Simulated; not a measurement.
# Pr2Ir4, a composed functional +U: a self-consistent calculation at fixed positions

Program: an electronic-structure code (development build), plane waves with its own PAW datasets. The cell is a slab in vacuum. It was generated, and needn't be a real material.

## Input

Lengths are in Å, energies in eV and positions fractional. Keys for the starting density, mixing and convergence are left out.

```yaml
crystal:
  lattice:
    - [5.503385, 0.0, 0.0]
    - [2.735885, 4.659064, 0.0]
    - [0.0, 0.0, 13.73583]
  atoms:
    - { symbol: Pr, position: [0.187262, 0.188381, 0.182255], spin: 2.0 }
    - { symbol: Pr, position: [0.519419, 0.520807, 0.268298], spin: 2.0 }
    - { symbol: Ir, position: [0.694758, 0.679546, 0.062358], spin: 1.0 }
    - { symbol: Ir, position: [0.68264, 0.185204, 0.061333], spin: 1.0 }
    - { symbol: Ir, position: [0.1948, 0.67402, 0.062452], spin: 1.0 }
    - { symbol: Ir, position: [0.852295, 0.852778, 0.224325], spin: 1.0 }
kpoints:
  mp_grid: { grid: [4, 4, 1], shift: [0.0, 0.5, 0.0] }
magnetization:
  spin_polarized: true
scf:
  occupations: { method: fermi_dirac }
hamiltonian:
  pseudopotentials: { kind: paw }
  xc: { exchange: { rpbe: 0.28, pbe: 0.72 }, correlation: vwn5 }
  hubbard:
    projectors: all-electron-ortho-atomic
    sites: [{ species: Pr, l: f, u_eff: 3.9 }]
basis:
  ecutwfc: 420
```

## Result

- Free energy: -62128.8232 eV per cell, -10354.8039 eV per atom (its zero depends on the PAW datasets)
- Energy extrapolated to zero smearing: -62128.6960 eV per cell
- Valence electrons: 94
- k-points at the start of the run: 8
- Spin: collinear
- Total spin moment of the cell: about 4.1 μB

Electrons near each atom are the smooth valence density's integral over a sphere (radii in Å: Pr 1.40, Ir 1.40). The spheres may overlap, only waves up to 11 Å⁻¹ are summed, and the values aren't ionic charges. The spin moments are the program's own, from other spheres that don't overlap.

| Atom | Electrons | Spin moment, μB |
|---|---|---|
| Pr 1 | 10.45 | 2.04 |
| Pr 2 | 10.41 | 2.08 |
| Ir 3 | 15.85 | -0.05 |
| Ir 4 | 15.85 | -0.07 |
| Ir 5 | 15.84 | -0.05 |
| Ir 6 | 15.89 | -0.07 |

Long-wave Fourier components of the smooth valence density, as the integral over the cell of the density times exp(-iG·r), in electrons:

| h k l | d, Å | Re | Im |
|---|---|---|---|
| 0 0 1 | 13.736 | 52.3 | -58.6 |
| 0 0 2 | 6.868 | 0.39 | -42.7 |
| 1 0 0 | 4.746 | -2.63 | 16.2 |
| 1 1 0 | 4.732 | 7.15 | 15.1 |
| 0 1 0 | 4.659 | -3.69 | 15.6 |
| 0 0 3 | 4.579 | 3.76 | -14.2 |
| 1 0 1 | 4.486 | 7.41 | 8.91 |
| 1 0 -1 | 4.486 | -10.5 | 9.86 |
| 1 1 1 | 4.474 | 12.9 | 6.76 |
| 1 1 -1 | 4.474 | -4.92 | 11.2 |
| 0 1 1 | 4.412 | 6.39 | 8.77 |
| 0 1 -1 | 4.412 | -11.5 | 8.78 |
| 1 0 2 | 3.904 | 0.18 | -0.26 |
| 1 0 -2 | 3.904 | -10.5 | 4.77 |

This state isn't known to be the ground state. An open f shell has many self-consistent states, and a run often ends in a higher one.
